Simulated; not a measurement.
# F3Sc, r2SCAN: a self-consistent calculation at fixed positions

Program: an electronic-structure code (development build), plane waves with its own PAW datasets. The cell is a crystal's, with a point defect. It was generated, and needn't be a real material.

## Input

Lengths are in Å, energies in eV and positions fractional. Keys for the starting density, mixing and convergence are left out.

```yaml
crystal:
  lattice:
    - [3.930125, 0.005415, -0.072042]
    - [0.005415, 4.121463, 0.004132]
    - [-0.072042, 0.004132, 3.937895]
  atoms:
    - { symbol: F, position: [0.958788, 0.974415, 0.990869] }
    - { symbol: Sc, position: [0.472292, 0.990537, 0.042879] }
    - { symbol: F, position: [0.976461, 0.484966, 0.970099] }
    - { symbol: F, position: [0.032276, 0.981676, 0.514227] }
kpoints:
  mp_grid: { grid: [5, 5, 5], shift: [0.5, 0.0, 0.0] }
magnetization:
  spin_polarized: false
scf:
  occupations: { method: gaussian, width: 0.0215 }
  lower_state_search: "off"
hamiltonian:
  pseudopotentials: { kind: paw }
  xc: r2scan
basis:
  ecutwfc: 500
```

## Result

- Free energy: -4569.3696 eV per cell, -1142.3424 eV per atom (its zero depends on the PAW datasets)
- Energy extrapolated to zero smearing: -4569.3696 eV per cell
- Valence electrons: 32
- k-points at the start of the run: 63
- Spin: not polarised

Electrons near each atom are the smooth valence density's integral over a sphere (radii in Å: F 0.96, Sc 1.40). The spheres may overlap, only waves up to 11 Å⁻¹ are summed, and the values aren't ionic charges.

| Atom | Electrons |
|---|---|
| F 1 | 6.82 |
| Sc 2 | 9.32 |
| F 3 | 6.66 |
| F 4 | 6.67 |

Long-wave Fourier components of the smooth valence density, as its integral over the cell times exp(-iG·r), in electrons:

| h k l | d, Å | Re | Im |
|---|---|---|---|
| 0 1 0 | 4.121 | 13.6 | 1.55 |
| 0 0 1 | 3.936 | 13.1 | 0.09 |
| 1 0 0 | 3.928 | 11.2 | -0.03 |
| 0 1 1 | 2.849 | 0.59 | -1.78 |
| 1 1 0 | 2.847 | -0.81 | -0.99 |
| 0 1 -1 | 2.843 | 0.41 | 1.93 |
| 1 -1 0 | 2.840 | -0.89 | -2.11 |
| 1 0 -1 | 2.833 | -0.08 | -0.94 |
| 1 0 1 | 2.731 | -0.85 | 5.42 |
| 1 1 -1 | 2.335 | -9.25 | -0.94 |
| 1 -1 -1 | 2.334 | -9.02 | 0.07 |
| 1 1 1 | 2.280 | -9.38 | 1.22 |
| 1 -1 1 | 2.273 | -8.81 | 2.21 |
| 0 2 0 | 2.061 | 16.4 | 3.55 |

This state isn't known to be the ground state.
